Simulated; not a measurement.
# Pb4Mg4Ba2, PBE: a self-consistent calculation at fixed positions

Program: an electronic-structure code (development build), plane waves with its own PAW datasets. The cell is strained, with displaced atoms. It was generated, and needn't be a real material.

## Input

Lengths are in Å, energies in eV and positions fractional. Keys for the starting density, mixing and convergence are left out.

```yaml
crystal:
  lattice:
    - [4.797359, 0.08075, -0.05224]
    - [0.08075, 4.989285, -0.053261]
    - [-0.126526, -0.128999, 12.48715]
  atoms:
    - { symbol: Pb, position: [0.023609, 0.517551, 0.87399] }
    - { symbol: Pb, position: [0.468058, 0.011501, 0.135548] }
    - { symbol: Mg, position: [0.992356, 0.987453, 0.002428] }
    - { symbol: Mg, position: [0.455112, 0.501894, 0.004835] }
    - { symbol: Mg, position: [0.984066, 0.46502, 0.639698] }
    - { symbol: Mg, position: [0.508755, 0.986282, 0.367983] }
    - { symbol: Ba, position: [0.97756, 0.497964, 0.261971] }
    - { symbol: Ba, position: [0.525184, 0.993259, 0.736651] }
    - { symbol: Pb, position: [0.981692, 0.968757, 0.507253] }
    - { symbol: Pb, position: [0.529883, 0.536427, 0.503803] }
kpoints:
  mp_grid: { grid: [4, 4, 2], shift: [0.0, 0.5, 0.0] }
magnetization:
  spin_polarized: false
scf:
  occupations: { method: fermi_dirac }
  lower_state_search: "off"
hamiltonian:
  pseudopotentials: { kind: paw }
  xc: pbe
basis:
  ecutwfc: 420
```

## Result

- Free energy: -67222.9459 eV per cell, -6722.2946 eV per atom (its zero depends on the PAW datasets)
- Energy extrapolated to zero smearing: -67222.9134 eV per cell
- Valence electrons: 116
- k-points at the start of the run: 16
- Spin: not polarised

Electrons near each atom are the smooth valence density's integral over a sphere (radii in Å: Pb 1.40, Mg 1.40, Ba 1.40). The spheres may overlap, only waves up to 11 Å⁻¹ are summed, and the values aren't ionic charges.

| Atom | Electrons |
|---|---|
| Pb 1 | 12.22 |
| Pb 2 | 12.20 |
| Mg 3 | 8.91 |
| Mg 4 | 8.94 |
| Mg 5 | 8.98 |
| Mg 6 | 8.97 |
| Ba 7 | 7.36 |
| Ba 8 | 7.36 |
| Pb 9 | 12.16 |
| Pb 10 | 12.17 |

Long-wave Fourier components of the smooth valence density, as its integral over the cell times exp(-iG·r), in electrons:

| h k l | d, Å | Re | Im |
|---|---|---|---|
| 0 0 1 | 12.483 | -3.35 | 0.24 |
| 0 0 2 | 6.242 | 22.7 | -2.38 |
| 0 1 0 | 4.986 | 0.26 | 4.87 |
| 1 0 0 | 4.795 | 0.52 | 0.70 |
| 0 1 -1 | 4.664 | -1.04 | 12.8 |
| 0 1 1 | 4.598 | -0.93 | -18.2 |
| 1 0 -1 | 4.507 | 2.14 | -24.7 |
| 1 0 1 | 4.446 | 0.07 | 7.85 |
| 0 0 3 | 4.161 | -3.02 | 1.40 |
| 0 1 -2 | 3.935 | 3.39 | 10.3 |
| 0 1 2 | 3.857 | -4.10 | -0.32 |
| 1 0 -2 | 3.841 | 0.77 | -4.77 |
| 1 0 2 | 3.765 | 0.67 | 3.80 |
| 1 1 0 | 3.514 | -9.32 | 0.44 |

This state isn't known to be the ground state.
